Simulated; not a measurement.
# La4Ir4Si4, PBE: a self-consistent calculation at fixed positions

Program: an electronic-structure code (development build), plane waves with its own PAW datasets. The cell is a slab in vacuum. It was generated, and needn't be a real material.

## Input

Lengths are in Å, energies in eV and positions fractional. Keys for the starting density, mixing and convergence are left out.

```yaml
crystal:
  lattice:
    - [6.419862, 0.0, 0.0]
    - [-0.029161, -6.426677, 0.0]
    - [0.0, 0.0, 18.8242]
  atoms:
    - { symbol: La, position: [0.115924, 0.162266, 0.219097] }
    - { symbol: La, position: [0.633966, 0.902959, 0.319222] }
    - { symbol: La, position: [0.840059, 0.403483, 0.04423] }
    - { symbol: La, position: [0.35049, 0.626376, 0.126128] }
    - { symbol: Ir, position: [0.42884, 0.404129, 0.314942] }
    - { symbol: Ir, position: [0.951096, 0.614176, 0.196479] }
    - { symbol: Ir, position: [0.58687, 0.065365, 0.15424] }
    - { symbol: Ir, position: [0.091531, 0.983482, 0.02187] }
    - { symbol: Si, position: [0.852284, 0.81729, 0.114732] }
    - { symbol: Si, position: [0.334267, 0.169808, 0.052831] }
    - { symbol: Si, position: [0.130361, 0.684688, 0.299819] }
    - { symbol: Si, position: [0.66159, 0.346468, 0.232176] }
kpoints:
  mp_grid: { grid: [3, 3, 1], shift: [0.0, 0.0, 0.0] }
magnetization:
  spin_polarized: false
scf:
  occupations: { method: fermi_dirac }
  lower_state_search: "off"
hamiltonian:
  pseudopotentials: { kind: paw }
  xc: pbe
basis:
  ecutwfc: 420
```

## Result

- Free energy: -75285.8243 eV per cell, -6273.8187 eV per atom (its zero depends on the PAW datasets)
- Energy extrapolated to zero smearing: -75285.6516 eV per cell
- Valence electrons: 128
- k-points at the start of the run: 5
- Spin: not polarised

Electrons near each atom are the smooth valence density's integral over a sphere (radii in Å: La 1.40, Ir 1.40, Si 1.40). The spheres may overlap, only waves up to 11 Å⁻¹ are summed, and the values aren't ionic charges.

| Atom | Electrons |
|---|---|
| La 1 | 8.15 |
| La 2 | 8.07 |
| La 3 | 8.15 |
| La 4 | 8.19 |
| Ir 5 | 15.92 |
| Ir 6 | 16.29 |
| Ir 7 | 15.95 |
| Ir 8 | 16.07 |
| Si 9 | 3.92 |
| Si 10 | 3.85 |
| Si 11 | 3.26 |
| Si 12 | 3.77 |

Long-wave Fourier components of the smooth valence density, as its integral over the cell times exp(-iG·r), in electrons:

| h k l | d, Å | Re | Im |
|---|---|---|---|
| 0 0 1 | 18.824 | 46.1 | -89.4 |
| 0 0 2 | 9.412 | -24.3 | -33.3 |
| 0 1 0 | 6.427 | 3.30 | -3.95 |
| 1 0 0 | 6.420 | 1.56 | -1.60 |
| 0 0 3 | 6.275 | 4.84 | 0.43 |
| 0 1 1 | 6.082 | 11.9 | 5.44 |
| 0 1 -1 | 6.082 | 15.7 | -6.33 |
| 1 0 1 | 6.076 | 20.6 | 6.80 |
| 1 0 -1 | 6.076 | 16.4 | -8.74 |
| 0 1 2 | 5.307 | 19.5 | -8.69 |
| 0 1 -2 | 5.307 | 12.9 | 8.04 |
| 1 0 2 | 5.304 | 20.3 | -17.9 |
| 1 0 -2 | 5.304 | 9.06 | 7.68 |
| 0 0 4 | 4.706 | 4.80 | -10.7 |

This state isn't known to be the ground state.
